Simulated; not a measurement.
# Ni4Si4, PBEsol: a self-consistent calculation at fixed positions

Program: an electronic-structure code (development build), plane waves with its own PAW datasets. The cell matches entry 2300558 of the Crystallography Open Database, at 1.037 times its volume per atom.

## Input

Lengths are in Å, energies in eV and positions fractional. Keys for the starting density, mixing and convergence are left out.

```yaml
crystal:
  lattice:
    - [5.23639025, 0.0, 0.0]
    - [0.0, 3.37893996, 0.0]
    - [0.0, 0.0, 5.67347311]
  atoms:
    - { symbol: Ni, position: [0.00779, 0.25, 0.18752] }
    - { symbol: Ni, position: [0.49221, 0.75, 0.68752] }
    - { symbol: Ni, position: [0.50779, 0.25, 0.31248] }
    - { symbol: Ni, position: [0.99221, 0.75, 0.81248] }
    - { symbol: Si, position: [0.32128, 0.75, 0.0825] }
    - { symbol: Si, position: [0.17872, 0.25, 0.5825] }
    - { symbol: Si, position: [0.82128, 0.75, 0.4175] }
    - { symbol: Si, position: [0.67872, 0.25, 0.9175] }
kpoints:
  mp_grid: { grid: [4, 5, 3], shift: [0.5, 0.5, 0.0] }
magnetization:
  spin_polarized: false
scf:
  occupations: { method: fermi_dirac }
  lower_state_search: "off"
hamiltonian:
  pseudopotentials: { kind: paw }
  xc: pbesol
basis:
  ecutwfc: 420
```

## Result

- Free energy: -25710.4286 eV per cell, -3213.8036 eV per atom (its zero depends on the PAW datasets)
- Energy extrapolated to zero smearing: -25710.3911 eV per cell
- Valence electrons: 88
- k-points at the start of the run: 12
- Spin: not polarised

Electrons near each atom are the smooth valence density's integral over a sphere (radii in Å: Ni 1.38, Si 1.40). The spheres may overlap, only waves up to 11 Å⁻¹ are summed, and the values aren't ionic charges.

| Atom | Electrons |
|---|---|
| Ni 1 | 18.12 |
| Ni 2 | 18.12 |
| Ni 3 | 18.12 |
| Ni 4 | 18.12 |
| Si 5 | 3.62 |
| Si 6 | 3.62 |
| Si 7 | 3.62 |
| Si 8 | 3.62 |

Long-wave Fourier components of the smooth valence density, as its integral over the cell times exp(-iG·r), in electrons:

| h k l | d, Å | Re | Im |
|---|---|---|---|
| 1 0 1 | 3.848 | 20.3 | 0.00 |
| 1 0 -1 | 3.848 | 20.3 | 0.00 |
| 0 1 1 | 2.903 | -47.7 | 0.00 |
| 0 1 -1 | 2.903 | 47.7 | 0.00 |
| 0 0 2 | 2.837 | -35.7 | 0.00 |
| 2 0 0 | 2.618 | 48.8 | 0.00 |
| 1 1 1 | 2.539 | 0.81 | 0.00 |
| 1 1 -1 | 2.539 | 0.81 | 0.00 |
| 1 -1 1 | 2.539 | -0.81 | 0.00 |
| 1 -1 -1 | 2.539 | -0.81 | 0.00 |
| 1 0 2 | 2.494 | -3.20 | 0.00 |
| 1 0 -2 | 2.494 | 3.20 | 0.00 |
| 2 0 1 | 2.377 | -3.65 | 0.00 |
| 2 0 -1 | 2.377 | 3.65 | 0.00 |

This state isn't known to be the ground state.
